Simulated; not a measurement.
# Si8Er8, PBE: a self-consistent calculation at fixed positions

Program: an electronic-structure code (development build), plane waves with its own PAW datasets. The cell is a slab in vacuum. It was generated, and needn't be a real material.

## Input

Lengths are in Å, energies in eV and positions fractional. Keys for the starting density, mixing and convergence are left out.

```yaml
crystal:
  lattice:
    - [5.653313, 0.0, 0.0]
    - [0.02547, 7.982856, 0.0]
    - [0.0, 0.0, 16.338788]
  atoms:
    - { symbol: Si, position: [0.636053, 0.028382, 0.056031] }
    - { symbol: Si, position: [0.615263, 0.033673, 0.289123] }
    - { symbol: Si, position: [0.11599, 0.459494, 0.170214] }
    - { symbol: Si, position: [0.126458, 0.467083, 0.412019] }
    - { symbol: Si, position: [0.870935, 0.543428, 0.053734] }
    - { symbol: Si, position: [0.8773, 0.523267, 0.289492] }
    - { symbol: Si, position: [0.35421, 0.965759, 0.170585] }
    - { symbol: Si, position: [0.40171, 0.966618, 0.402896] }
    - { symbol: Er, position: [0.106153, 0.17817, 0.063903] }
    - { symbol: Er, position: [0.129189, 0.183213, 0.29094] }
    - { symbol: Er, position: [0.626092, 0.320518, 0.174197] }
    - { symbol: Er, position: [0.600934, 0.312638, 0.404701] }
    - { symbol: Er, position: [0.395594, 0.677883, 0.05925] }
    - { symbol: Er, position: [0.389762, 0.675761, 0.286748] }
    - { symbol: Er, position: [0.90763, 0.821601, 0.173773] }
    - { symbol: Er, position: [0.891345, 0.813401, 0.409797] }
kpoints:
  mp_grid: { grid: [3, 3, 1], shift: [0.0, 0.5, 0.0] }
magnetization:
  spin_polarized: false
scf:
  occupations: { method: fermi_dirac }
  lower_state_search: "off"
hamiltonian:
  pseudopotentials: { kind: paw }
  xc: pbe
basis:
  ecutwfc: 420
```

## Result

- Free energy: -101780.1236 eV per cell, -6361.2577 eV per atom (its zero depends on the PAW datasets)
- Energy extrapolated to zero smearing: -101777.8822 eV per cell
- Valence electrons: 208
- k-points at the start of the run: 5
- Spin: not polarised

Electrons near each atom are the smooth valence density's integral over a sphere (radii in Å: Si 1.40, Er 1.40). The spheres may overlap, only waves up to 11 Å⁻¹ are summed, and the values aren't ionic charges.

| Atom | Electrons |
|---|---|
| Si 1 | 3.17 |
| Si 2 | 3.53 |
| Si 3 | 3.51 |
| Si 4 | 3.18 |
| Si 5 | 3.20 |
| Si 6 | 3.46 |
| Si 7 | 3.49 |
| Si 8 | 3.33 |
| Er 9 | 20.01 |
| Er 10 | 20.05 |
| Er 11 | 20.05 |
| Er 12 | 19.99 |
| Er 13 | 19.98 |
| Er 14 | 20.02 |
| Er 15 | 20.05 |
| Er 16 | 19.94 |

Long-wave Fourier components of the smooth valence density, as its integral over the cell times exp(-iG·r), in electrons:

| h k l | d, Å | Re | Im |
|---|---|---|---|
| 0 0 1 | 16.339 | 16.0 | -141 |
| 0 0 2 | 8.169 | -16.3 | -5.87 |
| 0 1 0 | 7.983 | -0.62 | -0.58 |
| 0 1 1 | 7.173 | -1.63 | 1.26 |
| 0 1 -1 | 7.173 | 1.47 | 0.29 |
| 0 1 2 | 5.710 | 1.54 | 1.55 |
| 0 1 -2 | 5.710 | -0.19 | 2.70 |
| 1 0 0 | 5.653 | 0.38 | -1.83 |
| 0 0 3 | 5.446 | 11.6 | -44.4 |
| 1 0 1 | 5.343 | 1.23 | -19.2 |
| 1 0 -1 | 5.343 | 2.14 | -18.6 |
| 1 0 2 | 4.649 | -4.75 | -2.21 |
| 1 0 -2 | 4.649 | 5.34 | 6.16 |
| 1 1 0 | 4.620 | 32.9 | 0.72 |

This state isn't known to be the ground state.
